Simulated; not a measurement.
# Fe3AuHg, PBE: a self-consistent calculation at fixed positions

Program: an electronic-structure code (development build), plane waves with its own PAW datasets. The cell is a crystal's, with a point defect. It was generated, and needn't be a real material.

## Input

Lengths are in Å, energies in eV and positions fractional. Keys for the starting density, mixing and convergence are left out.

```yaml
crystal:
  lattice:
    - [4.651775, -0.028819, -0.030402]
    - [-0.028819, 4.499798, 0.069083]
    - [-0.030402, 0.069083, 4.590497]
  atoms:
    - { symbol: Fe, position: [0.046814, 0.541757, 0.484381] }
    - { symbol: Fe, position: [0.543407, 0.986148, 0.490064] }
    - { symbol: Fe, position: [0.494412, 0.460449, 0.014618] }
    - { symbol: Au, position: [0.002073, 0.995474, 0.014381] }
    - { symbol: Hg, position: [0.006001, 0.547635, 0.938545] }
kpoints:
  mp_grid: { grid: [4, 4, 4], shift: [0.0, 0.5, 0.5] }
magnetization:
  spin_polarized: false
scf:
  occupations: { method: fermi_dirac }
  lower_state_search: "off"
hamiltonian:
  pseudopotentials: { kind: paw }
  xc: pbe
basis:
  ecutwfc: 420
```

## Result

- Free energy: -40388.9501 eV per cell, -8077.7900 eV per atom (its zero depends on the PAW datasets)
- Energy extrapolated to zero smearing: -40388.6167 eV per cell
- Valence electrons: 87
- k-points at the start of the run: 32
- Spin: not polarised

Electrons near each atom are the smooth valence density's integral over a sphere (radii in Å: Fe 1.40, Au 1.40, Hg 1.40). The spheres may overlap, only waves up to 11 Å⁻¹ are summed, and the values aren't ionic charges.

| Atom | Electrons |
|---|---|
| Fe 1 | 15.80 |
| Fe 2 | 14.85 |
| Fe 3 | 15.42 |
| Au 4 | 18.52 |
| Hg 5 | 20.03 |

Long-wave Fourier components of the smooth valence density, as its integral over the cell times exp(-iG·r), in electrons:

| h k l | d, Å | Re | Im |
|---|---|---|---|
| 1 0 0 | 4.651 | 17.7 | -1.59 |
| 0 0 1 | 4.589 | 16.5 | 1.23 |
| 0 1 0 | 4.498 | -12.9 | 6.51 |
| 1 0 -1 | 3.288 | 13.0 | -5.42 |
| 0 1 1 | 3.262 | -12.4 | -7.54 |
| 1 -1 0 | 3.253 | -11.6 | -1.91 |
| 1 0 1 | 3.246 | 12.9 | 3.77 |
| 1 1 0 | 3.214 | -10.3 | 16.3 |
| 0 1 -1 | 3.165 | -9.63 | 1.32 |
| 1 -1 -1 | 2.694 | 30.2 | -5.10 |
| 1 1 1 | 2.648 | 29.5 | -5.26 |
| 1 1 -1 | 2.617 | 30.1 | 3.22 |
| 1 -1 1 | 2.616 | 31.8 | -13.4 |
| 2 0 0 | 2.326 | 44.1 | -10.6 |

This state isn't known to be the ground state.
